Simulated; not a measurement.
# LiRu, a composed functional: a self-consistent calculation at fixed positions

Program: an electronic-structure code (development build), plane waves with its own PAW datasets. The cell is a known structure type with other elements put in, then strained and with its atoms displaced. It was generated, and needn't be a real material.

## Input

Lengths are in Å, energies in eV and positions fractional. Keys for the starting density, mixing and convergence are left out.

```yaml
crystal:
  lattice:
    - [3.021057, 0.038432, 0.004824]
    - [0.038432, 3.005074, 0.017928]
    - [0.004824, 0.017928, 2.923031]
  atoms:
    - { symbol: Li, position: [0.03481, 0.017908, 0.999801] }
    - { symbol: Ru, position: [0.569224, 0.541963, 0.561562] }
kpoints:
  mp_grid: { grid: [6, 6, 6], shift: [0.0, 0.5, 0.0] }
magnetization:
  spin_polarized: false
scf:
  occupations: { method: fermi_dirac, width: 0.0125 }
  lower_state_search: "off"
hamiltonian:
  pseudopotentials: { kind: paw }
  xc: { exchange: b88, correlation: lda }
basis:
  ecutwfc: 420
```

## Result

- Free energy: -6150.8313 eV per cell, -3075.4156 eV per atom (its zero depends on the PAW datasets)
- Energy extrapolated to zero smearing: -6150.8303 eV per cell
- Valence electrons: 19
- k-points at the start of the run: 108
- Spin: not polarised

Electrons near each atom are the smooth valence density's integral over a sphere (radii in Å: Li 1.40, Ru 1.40). The spheres may overlap, only waves up to 11 Å⁻¹ are summed, and the values aren't ionic charges.

| Atom | Electrons |
|---|---|
| Li 1 | 3.45 |
| Ru 2 | 14.99 |

Long-wave Fourier components of the smooth valence density, as its integral over the cell times exp(-iG·r), in electrons:

| h k l | d, Å | Re | Im |
|---|---|---|---|
| 1 0 0 | 3.020 | -6.96 | 3.70 |
| 0 1 0 | 3.004 | -7.46 | 2.32 |
| 0 0 1 | 2.923 | -6.88 | 3.59 |
| 1 1 0 | 2.158 | 6.49 | -4.72 |
| 0 1 1 | 2.108 | 6.55 | -3.99 |
| 1 0 1 | 2.104 | 5.79 | -4.94 |
| 1 -1 0 | 2.103 | 7.72 | -1.23 |
| 1 0 -1 | 2.097 | 7.77 | -0.64 |
| 0 1 -1 | 2.082 | 7.67 | 0.59 |
| 1 1 1 | 1.745 | -0.82 | 3.54 |
| 1 1 -1 | 1.727 | -2.92 | 0.91 |
| 1 -1 -1 | 1.712 | -2.89 | -1.07 |
| 1 -1 1 | 1.702 | -2.29 | 2.11 |
| 2 0 0 | 1.510 | 3.16 | -2.95 |

This state isn't known to be the ground state.
